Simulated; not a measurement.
# O6B2Tl6, r2SCAN: a self-consistent calculation at fixed positions

Program: an electronic-structure code (development build), plane waves with its own PAW datasets. The cell is a known structure type with other elements put in, at an estimated volume, with no exact symmetry. It was generated, and needn't be a real material.

## Input

Lengths are in Å, energies in eV and positions fractional. Keys for the starting density, mixing and convergence are left out.

```yaml
crystal:
  lattice:
    - [8.85980358, -0.0691952, -0.01668378]
    - [-4.48982684, 8.39415972, -0.02259496]
    - [-0.00679064, -0.01453942, 3.70497014]
  atoms:
    - { symbol: O, position: [0.568937, 0.16052, 0.24194] }
    - { symbol: O, position: [0.409461, 0.571109, 0.739389] }
    - { symbol: O, position: [0.847024, 0.417374, 0.243855] }
    - { symbol: O, position: [0.426171, 0.840989, 0.753747] }
    - { symbol: O, position: [0.581245, 0.423172, 0.261243] }
    - { symbol: O, position: [0.16953, 0.591132, 0.747723] }
    - { symbol: B, position: [0.67301, 0.339968, 0.247502] }
    - { symbol: B, position: [0.331825, 0.667412, 0.735744] }
    - { symbol: Tl, position: [0.293848, 0.354376, 0.269353] }
    - { symbol: Tl, position: [0.93974, 0.297757, 0.742893] }
    - { symbol: Tl, position: [0.650872, 0.947225, 0.2596] }
    - { symbol: Tl, position: [0.708274, 0.650331, 0.752973] }
    - { symbol: Tl, position: [0.057752, 0.69916, 0.231931] }
    - { symbol: Tl, position: [0.355985, 0.063468, 0.764052] }
kpoints:
  mp_grid: { grid: [3, 2, 5], shift: [0.5, 0.0, 0.0] }
magnetization:
  spin_polarized: false
scf:
  occupations: { method: gaussian, width: 0.0101 }
  lower_state_search: "off"
hamiltonian:
  pseudopotentials: { kind: paw }
  xc: r2scan
basis:
  ecutwfc: 500
```

## Result

- Free energy: -72480.0787 eV per cell, -5177.1485 eV per atom (its zero depends on the PAW datasets)
- Energy extrapolated to zero smearing: -72480.0787 eV per cell
- Valence electrons: 120
- k-points at the start of the run: 16
- Spin: not polarised

Electrons near each atom are the smooth valence density's integral over a sphere (radii in Å: O 0.95, B 1.15, Tl 1.40). The spheres may overlap, only waves up to 11 Å⁻¹ are summed, and the values aren't ionic charges.

| Atom | Electrons |
|---|---|
| O 1 | 5.74 |
| O 2 | 5.84 |
| O 3 | 5.87 |
| O 4 | 5.77 |
| O 5 | 5.84 |
| O 6 | 5.96 |
| B 7 | 4.95 |
| B 8 | 5.55 |
| Tl 9 | 11.21 |
| Tl 10 | 11.19 |
| Tl 11 | 11.18 |
| Tl 12 | 11.19 |
| Tl 13 | 11.20 |
| Tl 14 | 11.20 |

Long-wave Fourier components of the smooth valence density, as the integral over the cell of the density times exp(-iG·r), in electrons:

| h k l | d, Å | Re | Im |
|---|---|---|---|
| 0 1 0 | 8.359 | -16.0 | -0.47 |
| 1 -1 0 | 7.877 | -15.9 | 0.25 |
| 1 0 0 | 7.780 | -15.1 | -0.28 |
| 1 -2 0 | 4.749 | -12.2 | -0.03 |
| 1 1 0 | 4.685 | -13.9 | 1.55 |
| 2 -1 0 | 4.429 | -12.7 | 0.42 |
| 0 2 0 | 4.179 | -1.63 | -0.99 |
| 2 -2 0 | 3.938 | -1.22 | -0.41 |
| 2 0 0 | 3.890 | -2.19 | 1.61 |
| 0 0 1 | 3.705 | -0.37 | 0.13 |
| 0 1 -1 | 3.397 | 13.4 | 1.06 |
| 0 1 1 | 3.377 | -11.0 | 1.47 |
| 1 0 -1 | 3.354 | -10.9 | 0.55 |
| 1 -1 1 | 3.353 | -13.4 | -2.60 |

This state isn't known to be the ground state.
